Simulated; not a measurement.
# Si2Ir4, r2SCAN +U: a self-consistent calculation at fixed positions

Program: an electronic-structure code (development build), plane waves with its own PAW datasets. The cell is a known structure type with other elements put in, then strained and with its atoms displaced. It was generated, and needn't be a real material.

## Input

Lengths are in Å, energies in eV and positions fractional. Keys for the starting density, mixing and convergence are left out.

```yaml
crystal:
  lattice:
    - [0.112086, 3.548298, 3.51121]
    - [3.580342, 0.065722, 3.557575]
    - [3.627514, 3.641834, 0.01855]
  atoms:
    - { symbol: Si, position: [0.958908, 0.981262, 0.988313] }
    - { symbol: Si, position: [0.209179, 0.259714, 0.268007] }
    - { symbol: Ir, position: [0.663994, 0.644451, 0.581804] }
    - { symbol: Ir, position: [0.144332, 0.602167, 0.581633] }
    - { symbol: Ir, position: [0.656128, 0.625828, 0.086205] }
    - { symbol: Ir, position: [0.649923, 0.079896, 0.56812] }
kpoints:
  mp_grid: { grid: [5, 5, 4], shift: [0.0, 0.0, 0.0] }
magnetization:
  spin_polarized: false
scf:
  occupations: { method: fermi_dirac }
  lower_state_search: "off"
hamiltonian:
  pseudopotentials: { kind: paw }
  xc: r2scan
  hubbard: { projectors: atomic, sites: [{ species: Ir, l: d, u_eff: 1.33 }] }
basis:
  ecutwfc: 500
```

## Result

- Free energy: -49063.3135 eV per cell, -8177.2189 eV per atom (its zero depends on the PAW datasets)
- Energy extrapolated to zero smearing: -49063.2380 eV per cell
- Valence electrons: 76
- k-points at the start of the run: 51
- Spin: not polarised

Electrons near each atom are the smooth valence density's integral over a sphere (radii in Å: Si 1.40, Ir 1.40). The spheres may overlap, only waves up to 11 Å⁻¹ are summed, and the values aren't ionic charges.

| Atom | Electrons |
|---|---|
| Si 1 | 3.13 |
| Si 2 | 3.13 |
| Ir 3 | 16.95 |
| Ir 4 | 16.73 |
| Ir 5 | 16.52 |
| Ir 6 | 16.92 |

Eigenvalues of the Hubbard occupation matrices (for one spin):

- Ir 3 5d: 0.82 0.85 0.87 0.88 0.91
- Ir 4 5d: 0.83 0.84 0.86 0.90 0.92
- Ir 5 5d: 0.83 0.84 0.86 0.90 0.92
- Ir 6 5d: 0.82 0.85 0.86 0.88 0.93

Long-wave Fourier components of the smooth valence density, as the integral over the cell of the density times exp(-iG·r), in electrons:

| h k l | d, Å | Re | Im |
|---|---|---|---|
| 1 1 1 | 4.168 | -6.98 | -21.9 |
| 0 0 1 | 4.139 | -21.0 | 9.36 |
| 0 1 0 | 4.067 | -13.9 | 18.6 |
| 1 0 0 | 3.996 | -10.6 | 19.9 |
| 1 0 1 | 3.559 | 0.21 | 0.38 |
| 0 1 1 | 3.545 | -3.23 | -0.99 |
| 1 1 0 | 3.525 | -8.22 | 1.18 |
| 1 1 2 | 2.570 | -2.78 | 7.24 |
| 1 2 1 | 2.523 | 2.53 | 0.10 |
| 0 1 -1 | 2.515 | 0.42 | -1.55 |
| 2 1 1 | 2.494 | 0.71 | 3.14 |
| 1 0 -1 | 2.476 | -0.04 | -1.15 |
| 1 -1 0 | 2.457 | 1.54 | 3.21 |
| 1 2 2 | 2.174 | 10.4 | -4.97 |

This state isn't known to be the ground state.
